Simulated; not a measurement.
# SnCl, r2SCAN: a self-consistent calculation at fixed positions

Program: an electronic-structure code (development build), plane waves with its own PAW datasets. The cell is a known structure type with other elements put in, then strained and with its atoms displaced. It was generated, and needn't be a real material.

## Input

Lengths are in Å, energies in eV and positions fractional. Keys for the starting density, mixing and convergence are left out.

```yaml
crystal:
  lattice:
    - [-0.00475, 3.032433, 3.060218]
    - [3.098937, 0.026849, 3.028619]
    - [3.164902, 3.0668, -0.039116]
  atoms:
    - { symbol: Sn, position: [0.962886, 0.976085, 0.096328] }
    - { symbol: Cl, position: [0.434383, 0.561586, 0.531498] }
kpoints:
  mp_grid: { grid: [5, 5, 5], shift: [0.0, 0.0, 0.0] }
magnetization:
  spin_polarized: false
scf:
  occupations: { method: tetrahedron }
  lower_state_search: "off"
hamiltonian:
  pseudopotentials: { kind: paw }
  xc: r2scan
basis:
  ecutwfc: 500
```

## Result

- Free energy: -7122.4361 eV per cell, -3561.2180 eV per atom (its zero depends on the PAW datasets)
- Valence electrons: 21
- k-points at the start of the run: 63
- Spin: not polarised

Electrons near each atom are the smooth valence density's integral over a sphere (radii in Å: Sn 1.40, Cl 1.28). The spheres may overlap, only waves up to 11 Å⁻¹ are summed, and the values aren't ionic charges.

| Atom | Electrons |
|---|---|
| Sn 1 | 11.95 |
| Cl 2 | 6.17 |

Long-wave Fourier components of the smooth valence density, as its integral over the cell times exp(-iG·r), in electrons:

| h k l | d, Å | Re | Im |
|---|---|---|---|
| 0 0 1 | 3.606 | 3.40 | -4.41 |
| 1 0 0 | 3.553 | 5.02 | 0.42 |
| 1 1 1 | 3.547 | 4.76 | -1.28 |
| 0 1 0 | 3.506 | 5.07 | 2.92 |
| 0 1 1 | 3.133 | 10.6 | -5.72 |
| 1 1 0 | 3.063 | 11.2 | 3.15 |
| 1 0 1 | 3.036 | 11.1 | -2.17 |
| 1 0 -1 | 2.216 | 5.58 | 5.54 |
| 1 1 2 | 2.202 | 5.78 | -5.04 |
| 1 2 1 | 2.166 | 7.30 | -1.37 |
| 1 -1 0 | 2.159 | 6.99 | 1.76 |
| 0 1 -1 | 2.159 | 5.94 | 3.62 |
| 2 1 1 | 2.154 | 7.51 | 0.49 |
| 0 1 2 | 1.903 | 1.58 | -3.52 |

This state isn't known to be the ground state.
